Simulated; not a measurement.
# Mn2Ge2Cr6, PBE: a self-consistent calculation at fixed positions

Program: an electronic-structure code (development build), plane waves with its own PAW datasets. The cell is a known structure type with other elements put in, at an estimated volume. It was generated, and needn't be a real material.

## Input

Lengths are in Å, energies in eV and positions fractional. Keys for the starting density, mixing and convergence are left out.

```yaml
crystal:
  lattice:
    - [0.0, -3.139587, 4.580452]
    - [2.592059, -1.771502, -4.580452]
    - [3.356405, 1.771502, 4.580452]
  atoms:
    - { symbol: Mn, position: [0.6383, 0.3617, 0.0851] }
    - { symbol: Mn, position: [0.3617, 0.6383, 0.9149] }
    - { symbol: Ge, position: [0.8488, 0.1512, 0.4536] }
    - { symbol: Ge, position: [0.1512, 0.8488, 0.5464] }
    - { symbol: Cr, position: [0.04, 0.557, 0.744] }
    - { symbol: Cr, position: [0.443, 0.227, 0.744] }
    - { symbol: Cr, position: [0.773, 0.96, 0.744] }
    - { symbol: Cr, position: [0.96, 0.443, 0.256] }
    - { symbol: Cr, position: [0.557, 0.773, 0.256] }
    - { symbol: Cr, position: [0.227, 0.04, 0.256] }
kpoints:
  mp_grid: { grid: [4, 4, 4], shift: [0.0, 0.0, 0.5] }
magnetization:
  spin_polarized: false
scf:
  occupations: { method: fermi_dirac }
  lower_state_search: "off"
hamiltonian:
  pseudopotentials: { kind: paw }
  xc: pbe
basis:
  ecutwfc: 420
```

## Result

- Free energy: -36640.7509 eV per cell, -3664.0751 eV per atom (its zero depends on the PAW datasets)
- Energy extrapolated to zero smearing: -36640.4982 eV per cell
- Valence electrons: 142
- k-points at the start of the run: 12
- Spin: not polarised

Electrons near each atom are the smooth valence density's integral over a sphere (radii in Å: Mn 1.40, Ge 1.40, Cr 1.40). The spheres may overlap, only waves up to 11 Å⁻¹ are summed, and the values aren't ionic charges.

| Atom | Electrons |
|---|---|
| Mn 1 | 15.29 |
| Mn 2 | 15.29 |
| Ge 3 | 14.62 |
| Ge 4 | 14.62 |
| Cr 5 | 13.97 |
| Cr 6 | 13.97 |
| Cr 7 | 13.97 |
| Cr 8 | 13.97 |
| Cr 9 | 13.97 |
| Cr 10 | 13.97 |

Long-wave Fourier components of the smooth valence density, as its integral over the cell times exp(-iG·r), in electrons:

| h k l | d, Å | Re | Im |
|---|---|---|---|
| 0 0 1 | 5.011 | -3.40 | 0.00 |
| 0 1 0 | 4.580 | 1.36 | 0.00 |
| 1 0 0 | 4.580 | 1.36 | 0.00 |
| 1 -1 1 | 4.580 | 1.36 | 0.00 |
| 1 0 1 | 4.051 | -20.1 | 0.00 |
| 1 -1 0 | 4.051 | -20.1 | 0.00 |
| 0 1 -1 | 4.051 | -20.1 | 0.00 |
| 0 1 1 | 2.961 | -27.7 | 0.00 |
| 1 0 -1 | 2.961 | -27.7 | 0.00 |
| 1 -1 2 | 2.961 | -27.7 | 0.00 |
| 1 1 0 | 2.777 | 13.4 | 0.00 |
| 1 -2 1 | 2.777 | 13.4 | 0.00 |
| 2 -1 1 | 2.777 | 13.4 | 0.00 |
| 1 0 2 | 2.549 | 4.88 | 0.00 |

This state isn't known to be the ground state.
